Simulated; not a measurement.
# La3Ti3Tl3, r2SCAN: a self-consistent calculation at fixed positions

Program: an electronic-structure code (development build), plane waves with its own PAW datasets. The cell is a known structure type with other elements put in, then strained and with its atoms displaced. It was generated, and needn't be a real material.

## Input

Lengths are in Å, energies in eV and positions fractional. Keys for the starting density, mixing and convergence are left out.

```yaml
crystal:
  lattice:
    - [8.045005, -0.131672, -0.097738]
    - [-4.136534, 6.644927, 0.117434]
    - [-0.059776, 0.048421, 4.722765]
  atoms:
    - { symbol: La, position: [0.371219, 0.974699, 0.959143] }
    - { symbol: La, position: [0.539837, 0.59077, 0.955617] }
    - { symbol: La, position: [0.037018, 0.469066, 0.026022] }
    - { symbol: Ti, position: [0.773082, 0.954025, 0.486391] }
    - { symbol: Ti, position: [0.268567, 0.200259, 0.506209] }
    - { symbol: Ti, position: [0.026284, 0.731087, 0.433691] }
    - { symbol: Tl, position: [0.987415, 0.028616, 0.934152] }
    - { symbol: Tl, position: [0.673431, 0.358801, 0.489565] }
    - { symbol: Tl, position: [0.35169, 0.642717, 0.449402] }
kpoints:
  mp_grid: { grid: [3, 3, 4], shift: [0.0, 0.5, 0.5] }
magnetization:
  spin_polarized: false
scf:
  occupations: { method: fermi_dirac }
  lower_state_search: "off"
hamiltonian:
  pseudopotentials: { kind: paw }
  xc: r2scan
basis:
  ecutwfc: 500
```

## Result

- Free energy: -60680.8397 eV per cell, -6742.3155 eV per atom (its zero depends on the PAW datasets)
- Energy extrapolated to zero smearing: -60680.6005 eV per cell
- Valence electrons: 108
- k-points at the start of the run: 18
- Spin: not polarised

Electrons near each atom are the smooth valence density's integral over a sphere (radii in Å: La 1.40, Ti 1.40, Tl 1.40). The spheres may overlap, only waves up to 11 Å⁻¹ are summed, and the values aren't ionic charges.

| Atom | Electrons |
|---|---|
| La 1 | 8.24 |
| La 2 | 8.28 |
| La 3 | 8.31 |
| Ti 4 | 10.61 |
| Ti 5 | 10.63 |
| Ti 6 | 10.67 |
| Tl 7 | 11.54 |
| Tl 8 | 11.48 |
| Tl 9 | 11.67 |

Long-wave Fourier components of the smooth valence density, as its integral over the cell times exp(-iG·r), in electrons:

| h k l | d, Å | Re | Im |
|---|---|---|---|
| 1 -1 0 | 6.963 | 8.20 | -0.53 |
| 1 0 0 | 6.760 | 4.13 | -6.19 |
| 0 1 0 | 6.575 | 1.86 | 5.96 |
| 0 0 1 | 4.721 | -17.7 | -1.51 |
| 2 -1 0 | 4.020 | 0.02 | -1.08 |
| 1 -1 -1 | 3.966 | 0.37 | -0.37 |
| 1 -2 0 | 3.904 | 24.2 | 8.21 |
| 1 0 -1 | 3.889 | 6.47 | -1.37 |
| 0 1 1 | 3.872 | 9.09 | 5.97 |
| 1 0 1 | 3.852 | 4.25 | -4.61 |
| 1 -1 1 | 3.851 | -0.78 | 12.7 |
| 0 1 -1 | 3.799 | -1.12 | -6.80 |
| 1 1 0 | 3.796 | 11.6 | 4.39 |
| 2 -2 0 | 3.482 | -3.76 | 14.3 |

This state isn't known to be the ground state.
